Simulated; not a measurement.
# AgAs, a composed functional: a self-consistent calculation at fixed positions

Program: an electronic-structure code (development build), plane waves with its own PAW datasets. The cell is a known structure type with other elements put in, then strained and with its atoms displaced. It was generated, and needn't be a real material.

## Input

Lengths are in Å, energies in eV and positions fractional. Keys for the starting density, mixing and convergence are left out.

```yaml
crystal:
  lattice:
    - [0.016899, 2.757911, 2.833749]
    - [2.7757, 0.039349, 2.811299]
    - [2.818243, 2.778003, -0.003194]
  atoms:
    - { symbol: Ag, position: [0.533417, 0.498629, 0.447942] }
    - { symbol: As, position: [0.033014, 0.960831, 0.008729] }
kpoints:
  mp_grid: { grid: [3, 3, 3], shift: [0, 0, 0] }
magnetization:
  spin_polarized: false
scf:
  occupations: { method: gaussian, width: 0.0813 }
hamiltonian:
  pseudopotentials: { kind: paw }
  xc:
    exchange: pbe
    correlation: pbe
    exx: { coeff: 0.197, omega: 0.33 }
basis:
  ecutwfc: 420
```

## Result

The hybrid ran on the mesh above. Its free energy and density were then corrected to a 6×6×6 mesh, by adding the change that a PBE run showed between the two meshes.

- Free energy: -12449.2800 eV per cell, -6224.6400 eV per atom (its zero depends on the PAW datasets)
- Valence electrons: 34
- k-points at the start of the run: 14
- Spin: not polarised

Electrons near each atom are the smooth valence density's integral over a sphere (radii in Å: Ag 1.40, As 1.40). The spheres may overlap, only waves up to 11 Å⁻¹ are summed, and the values aren't ionic charges.

| Atom | Electrons |
|---|---|
| Ag 1 | 18.04 |
| As 2 | 13.79 |

Long-wave Fourier components of the smooth valence density, as its integral over the cell times exp(-iG·r), in electrons:

| h k l | d, Å | Re | Im |
|---|---|---|---|
| 0 0 1 | 3.243 | -2.13 | -4.86 |
| 1 1 1 | 3.238 | -2.73 | -1.84 |
| 1 0 0 | 3.211 | -2.73 | 0.61 |
| 0 1 0 | 3.177 | -3.09 | 2.42 |
| 1 1 0 | 2.824 | 21.3 | -2.05 |
| 0 1 1 | 2.788 | 20.5 | 5.73 |
| 1 0 1 | 2.748 | 20.7 | -1.02 |
| 1 0 -1 | 1.993 | 14.2 | -5.35 |
| 1 1 2 | 1.978 | 14.5 | 3.12 |
| 2 1 1 | 1.976 | 15.1 | -2.25 |
| 1 2 1 | 1.975 | 15.0 | 2.71 |
| 0 1 -1 | 1.962 | 14.4 | -0.49 |
| 1 -1 0 | 1.936 | 14.0 | -4.76 |
| 1 1 -1 | 1.701 | 0.36 | 3.85 |

This state isn't known to be the ground state.
